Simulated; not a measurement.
# Er2Rb2Se6Zn2, RPBE: a self-consistent calculation at fixed positions

Program: an electronic-structure code (development build), plane waves with its own PAW datasets. The cell is a known structure type with other elements put in, then strained and with its atoms displaced. It was generated, and needn't be a real material.

## Input

Lengths are in Å, energies in eV and positions fractional. Keys for the starting density, mixing and convergence are left out.

```yaml
crystal:
  lattice:
    - [4.147876, 0.002779, -0.013971]
    - [2.068599, -7.889665, -0.038535]
    - [0.036849, -0.043315, -10.965945]
  atoms:
    - { symbol: Er, position: [0.013953, 0.975537, 0.998991] }
    - { symbol: Er, position: [0.997649, 0.987371, 0.512012] }
    - { symbol: Rb, position: [0.783547, 0.514421, 0.77729] }
    - { symbol: Rb, position: [0.234163, 0.487815, 0.231686] }
    - { symbol: Se, position: [0.41117, 0.215103, 0.940587] }
    - { symbol: Se, position: [0.620445, 0.750609, 0.441862] }
    - { symbol: Se, position: [0.621178, 0.754773, 0.050634] }
    - { symbol: Se, position: [0.403663, 0.218116, 0.565394] }
    - { symbol: Se, position: [0.043269, 0.890599, 0.758026] }
    - { symbol: Se, position: [0.908173, 0.108885, 0.260354] }
    - { symbol: Zn, position: [0.461897, 0.084876, 0.744175] }
    - { symbol: Zn, position: [0.495383, 0.899598, 0.242549] }
kpoints:
  mp_grid: { grid: [5, 3, 2], shift: [0.0, 0.0, 0.0] }
magnetization:
  spin_polarized: false
scf:
  occupations: { method: fermi_dirac }
  lower_state_search: "off"
hamiltonian:
  pseudopotentials: { kind: paw }
  xc: rpbe
basis:
  ecutwfc: 420
```

## Result

- Free energy: -70258.2617 eV per cell, -5854.8551 eV per atom (its zero depends on the PAW datasets)
- Energy extrapolated to zero smearing: -70257.6706 eV per cell
- Valence electrons: 182
- k-points at the start of the run: 16
- Spin: not polarised

Electrons near each atom are the smooth valence density's integral over a sphere (radii in Å: Er 1.40, Rb 1.40, Se 1.40, Zn 1.40). The spheres may overlap, only waves up to 11 Å⁻¹ are summed, and the values aren't ionic charges.

| Atom | Electrons |
|---|---|
| Er 1 | 19.98 |
| Er 2 | 19.95 |
| Rb 3 | 7.45 |
| Rb 4 | 7.45 |
| Se 5 | 15.10 |
| Se 6 | 15.05 |
| Se 7 | 15.16 |
| Se 8 | 15.18 |
| Se 9 | 15.17 |
| Se 10 | 15.02 |
| Zn 11 | 11.52 |
| Zn 12 | 11.22 |

Long-wave Fourier components of the smooth valence density, as its integral over the cell times exp(-iG·r), in electrons:

| h k l | d, Å | Re | Im |
|---|---|---|---|
| 0 0 1 | 10.966 | 2.77 | 3.12 |
| 0 1 0 | 7.891 | 73.7 | 6.41 |
| 0 1 1 | 6.429 | 11.3 | 7.51 |
| 0 1 -1 | 6.381 | -14.5 | -1.30 |
| 0 0 2 | 5.483 | 17.5 | -0.05 |
| 0 1 2 | 4.519 | 12.3 | 3.14 |
| 0 1 -2 | 4.486 | 15.1 | 7.63 |
| 1 0 0 | 4.013 | -0.30 | 3.22 |
| 1 1 0 | 4.010 | 2.62 | 3.29 |
| 0 2 0 | 3.945 | 7.33 | -1.16 |
| 1 1 1 | 3.777 | -18.2 | -3.03 |
| 1 0 1 | 3.774 | 12.2 | 0.43 |
| 1 0 -1 | 3.763 | -13.1 | -3.27 |
| 1 1 -1 | 3.756 | 16.5 | 2.46 |

This state isn't known to be the ground state.
